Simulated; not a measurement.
# Ta2S6Ag2, r2SCAN: a self-consistent calculation at fixed positions

Program: an electronic-structure code (development build), plane waves with its own PAW datasets. The cell is a slab in vacuum. It was generated, and needn't be a real material.

## Input

Lengths are in Å, energies in eV and positions fractional. Keys for the starting density, mixing and convergence are left out.

```yaml
crystal:
  lattice:
    - [3.376679, 0.0, 0.0]
    - [-1.697673, -17.342683, 0.0]
    - [0.0, 0.0, 15.327499]
  atoms:
    - { symbol: Ta, position: [0.304397, 0.575057, 0.007955] }
    - { symbol: Ta, position: [0.827519, 0.753467, 0.155126] }
    - { symbol: S, position: [0.062488, 0.036734, 0.134968] }
    - { symbol: S, position: [0.158174, 0.301345, 0.0317] }
    - { symbol: Ag, position: [0.205288, 0.373058, 0.189401] }
    - { symbol: Ag, position: [0.105143, 0.162038, 0.086925] }
    - { symbol: S, position: [0.699651, 0.463319, 0.057866] }
    - { symbol: S, position: [0.374532, 0.724581, 0.038118] }
    - { symbol: S, position: [0.489654, 0.867767, 0.113286] }
    - { symbol: S, position: [0.800128, 0.606584, 0.138149] }
kpoints:
  mp_grid: { grid: [5, 1, 1], shift: [0.0, 0.0, 0.0] }
magnetization:
  spin_polarized: false
scf:
  occupations: { method: fermi_dirac }
  lower_state_search: "off"
hamiltonian:
  pseudopotentials: { kind: paw }
  xc: r2scan
basis:
  ecutwfc: 500
```

## Result

- Free energy: -40524.8679 eV per cell, -4052.4868 eV per atom (its zero depends on the PAW datasets)
- Energy extrapolated to zero smearing: -40524.6889 eV per cell
- Valence electrons: 100
- k-points at the start of the run: 3
- Spin: not polarised

Electrons near each atom are the smooth valence density's integral over a sphere (radii in Å: Ta 1.40, S 1.32, Ag 1.40). The spheres may overlap, only waves up to 11 Å⁻¹ are summed, and the values aren't ionic charges.

| Atom | Electrons |
|---|---|
| Ta 1 | 10.80 |
| Ta 2 | 10.97 |
| S 3 | 4.98 |
| S 4 | 4.95 |
| Ag 5 | 17.78 |
| Ag 6 | 17.99 |
| S 7 | 5.15 |
| S 8 | 5.39 |
| S 9 | 5.12 |
| S 10 | 5.29 |

Long-wave Fourier components of the smooth valence density, as its integral over the cell times exp(-iG·r), in electrons:

| h k l | d, Å | Re | Im |
|---|---|---|---|
| 0 1 0 | 17.343 | -17.5 | -5.52 |
| 0 0 1 | 15.328 | 71.4 | -55.2 |
| 0 1 1 | 11.485 | -17.0 | 4.12 |
| 0 1 -1 | 11.485 | -5.73 | -8.81 |
| 0 2 0 | 8.671 | -12.2 | -5.37 |
| 0 0 2 | 7.664 | 15.5 | -63.6 |
| 0 2 1 | 7.547 | -1.01 | -3.34 |
| 0 2 -1 | 7.547 | -14.5 | -22.4 |
| 0 1 2 | 7.010 | -7.90 | 3.58 |
| 0 1 -2 | 7.010 | 2.91 | 1.29 |
| 0 3 0 | 5.781 | -2.25 | -13.3 |
| 0 2 2 | 5.742 | -0.99 | -10.9 |
| 0 2 -2 | 5.742 | 3.83 | -34.5 |
| 0 3 1 | 5.409 | -25.5 | -6.29 |

This state isn't known to be the ground state.
